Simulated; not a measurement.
# Cr2F4, PBE: a self-consistent calculation at fixed positions

Program: an electronic-structure code (development build), plane waves with its own PAW datasets. The cell is a known structure type with other elements put in, at an estimated volume. It was generated, and needn't be a real material.

## Input

Lengths are in Å, energies in eV and positions fractional. Keys for the starting density, mixing and convergence are left out.

```yaml
crystal:
  lattice:
    - [4.89476616, 0.0, 0.0]
    - [0.0, 4.89476616, 0.0]
    - [0.0, 0.0, 3.21758274]
  atoms:
    - { symbol: Cr, position: [0.0, 0.0, 0.0], spin: 4.0 }
    - { symbol: Cr, position: [0.5, 0.5, 0.5], spin: -4.0 }
    - { symbol: F, position: [0.304, 0.304, 0.0] }
    - { symbol: F, position: [0.696, 0.696, 0.0] }
    - { symbol: F, position: [0.804, 0.196, 0.5] }
    - { symbol: F, position: [0.196, 0.804, 0.5] }
kpoints:
  mp_grid: { grid: [4, 4, 6], shift: [0.5, 0.5, 0.5] }
magnetization:
  spin_polarized: true
scf:
  occupations: { method: fermi_dirac }
hamiltonian:
  pseudopotentials: { kind: paw }
  xc: pbe
basis:
  ecutwfc: 420
```

## Result

- Free energy: -9990.8341 eV per cell, -1665.1390 eV per atom (its zero depends on the PAW datasets)
- Energy extrapolated to zero smearing: -9990.7835 eV per cell
- Valence electrons: 56
- k-points at the start of the run: 18
- Spin: collinear
- Total spin moment of the cell: about -8.0 μB

Electrons near each atom are the smooth valence density's integral over a sphere (radii in Å: Cr 1.40, F 0.96). The spheres may overlap, only waves up to 11 Å⁻¹ are summed, and the values aren't ionic charges. The spin moments are the program's own, from other spheres that don't overlap.

| Atom | Electrons | Spin moment, μB |
|---|---|---|
| Cr 1 | 13.21 | -3.25 |
| Cr 2 | 13.21 | -3.25 |
| F 3 | 6.73 | -0.04 |
| F 4 | 6.73 | -0.04 |
| F 5 | 6.73 | -0.04 |
| F 6 | 6.73 | -0.04 |

Long-wave Fourier components of the smooth valence density, as the integral over the cell of the density times exp(-iG·r), in electrons:

| h k l | d, Å | Re | Im |
|---|---|---|---|
| 1 1 0 | 3.461 | 22.8 | 0.00 |
| 1 -1 0 | 3.461 | 22.8 | 0.00 |
| 0 1 1 | 2.689 | 10.6 | 0.00 |
| 0 1 -1 | 2.689 | 10.6 | 0.00 |
| 1 0 1 | 2.689 | 10.6 | 0.00 |
| 1 0 -1 | 2.689 | 10.6 | 0.00 |
| 0 2 0 | 2.447 | 1.39 | 0.00 |
| 2 0 0 | 2.447 | 1.39 | 0.00 |
| 1 1 1 | 2.357 | -16.6 | 0.00 |
| 1 1 -1 | 2.357 | -16.6 | 0.00 |
| 1 -1 1 | 2.357 | 16.6 | 0.00 |
| 1 -1 -1 | 2.357 | 16.6 | 0.00 |
| 1 2 0 | 2.189 | 10.4 | 0.00 |
| 1 -2 0 | 2.189 | -10.4 | 0.00 |

This state isn't known to be the ground state.
